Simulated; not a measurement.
# Se5, r2SCAN: a self-consistent calculation at fixed positions

Program: an electronic-structure code (development build), plane waves with its own PAW datasets. The cell is a crystal's, with a point defect. It was generated, and needn't be a real material.

## Input

Lengths are in Å, energies in eV and positions fractional. Keys for the starting density, mixing and convergence are left out.

```yaml
crystal:
  lattice:
    - [5.587591, 3.254352, 1.428437]
    - [-5.646342, 3.305201, 1.541546]
    - [0.014661, -6.56535, 1.497894]
  atoms:
    - { symbol: Se, position: [0.269156, 0.138384, 0.933971] }
    - { symbol: Se, position: [0.924527, 0.301475, 0.163889] }
    - { symbol: Se, position: [0.122366, 0.835841, 0.221644] }
    - { symbol: Se, position: [0.095532, 0.721974, 0.838965] }
    - { symbol: Se, position: [0.818911, 0.061897, 0.70441] }
kpoints:
  mp_grid: { grid: [5, 5, 5], shift: [0.0, 0.0, 0.0] }
magnetization:
  spin_polarized: false
scf:
  occupations: { method: fermi_dirac }
  lower_state_search: "off"
hamiltonian:
  pseudopotentials: { kind: paw }
  xc: r2scan
basis:
  ecutwfc: 500
```

## Result

- Free energy: -27388.8740 eV per cell, -5477.7748 eV per atom (its zero depends on the PAW datasets)
- Energy extrapolated to zero smearing: -27388.8098 eV per cell
- Valence electrons: 80
- k-points at the start of the run: 63
- Spin: not polarised

Electrons near each atom are the smooth valence density's integral over a sphere (radii in Å: Se 1.40). The spheres may overlap, only waves up to 11 Å⁻¹ are summed, and the values aren't ionic charges.

| Atom | Electrons |
|---|---|
| Se 1 | 15.14 |
| Se 2 | 14.78 |
| Se 3 | 14.90 |
| Se 4 | 15.23 |
| Se 5 | 14.95 |

Long-wave Fourier components of the smooth valence density, as its integral over the cell times exp(-iG·r), in electrons:

| h k l | d, Å | Re | Im |
|---|---|---|---|
| 0 1 -1 | 5.689 | 4.17 | -16.5 |
| 1 0 -1 | 5.644 | 15.3 | -13.0 |
| 1 -1 0 | 5.616 | -12.9 | -10.2 |
| 0 1 0 | 4.089 | 20.1 | -3.18 |
| 0 0 1 | 4.072 | 23.5 | 4.61 |
| 1 0 0 | 4.030 | 34.3 | -11.2 |
| 1 -1 -1 | 3.320 | 2.75 | -19.6 |
| 1 1 -1 | 3.304 | 14.6 | -3.49 |
| 1 1 -2 | 3.282 | -17.2 | -0.14 |
| 1 -1 1 | 3.274 | -6.79 | -6.66 |
| 1 -2 1 | 3.265 | -26.9 | 6.77 |
| 2 -1 -1 | 3.240 | -15.0 | -3.91 |
| 0 2 -1 | 2.874 | -43.1 | -14.6 |
| 1 -2 0 | 2.869 | -13.7 | 6.24 |

This state isn't known to be the ground state.
